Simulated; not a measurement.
# Fe2Br2O2, PBE: a self-consistent calculation at fixed positions

Program: an electronic-structure code (development build), plane waves with its own PAW datasets. The cell is a known structure type with other elements put in, at an estimated volume. It was generated, and needn't be a real material.

## Input

Lengths are in Å, energies in eV and positions fractional. Keys for the starting density, mixing and convergence are left out.

```yaml
crystal:
  lattice:
    - [3.8906, 0.0, 0.0]
    - [0.0, 7.936825, 0.0]
    - [0.0, 0.0, 3.423728]
  atoms:
    - { symbol: Fe, position: [0.0, 0.097, 0.5] }
    - { symbol: Fe, position: [0.5, 0.903, 0.0] }
    - { symbol: Br, position: [0.0, 0.305, 0.0] }
    - { symbol: Br, position: [0.5, 0.695, 0.5] }
    - { symbol: O, position: [0.0, 0.917, 0.0] }
    - { symbol: O, position: [0.5, 0.083, 0.5] }
kpoints:
  mp_grid: { grid: [5, 3, 5], shift: [0.0, 0.0, 0.0] }
magnetization:
  spin_polarized: false
scf:
  occupations: { method: fermi_dirac, width: 0.0296 }
  lower_state_search: "off"
hamiltonian:
  pseudopotentials: { kind: paw }
  xc: pbe
basis:
  ecutwfc: 420
```

## Result

- Free energy: -15660.3499 eV per cell, -2610.0583 eV per atom (its zero depends on the PAW datasets)
- Energy extrapolated to zero smearing: -15660.3299 eV per cell
- Valence electrons: 58
- k-points at the start of the run: 18
- Spin: not polarised

Electrons near each atom are the smooth valence density's integral over a sphere (radii in Å: Fe 1.40, Br 1.40, O 0.95). The spheres may overlap, only waves up to 11 Å⁻¹ are summed, and the values aren't ionic charges.

| Atom | Electrons |
|---|---|
| Fe 1 | 15.92 |
| Fe 2 | 15.92 |
| Br 3 | 6.12 |
| Br 4 | 6.12 |
| O 5 | 5.58 |
| O 6 | 5.58 |

Long-wave Fourier components of the smooth valence density, as its integral over the cell times exp(-iG·r), in electrons:

| h k l | d, Å | Re | Im |
|---|---|---|---|
| 0 1 0 | 7.937 | 30.5 | 0.00 |
| 0 2 0 | 3.968 | 7.32 | 0.00 |
| 1 1 0 | 3.494 | 0.00 | -15.9 |
| 1 -1 0 | 3.494 | 0.00 | 15.9 |
| 0 1 1 | 3.144 | 0.00 | 12.0 |
| 0 1 -1 | 3.144 | 0.00 | 12.0 |
| 1 2 0 | 2.778 | 0.00 | -10.2 |
| 1 -2 0 | 2.778 | 0.00 | 10.2 |
| 0 3 0 | 2.646 | -1.70 | 0.00 |
| 0 2 1 | 2.592 | 0.00 | 28.9 |
| 0 2 -1 | 2.592 | 0.00 | 28.9 |
| 1 0 1 | 2.570 | -8.76 | 0.00 |
| 1 0 -1 | 2.570 | -8.76 | 0.00 |
| 1 1 1 | 2.445 | -11.0 | 0.00 |

This state isn't known to be the ground state.
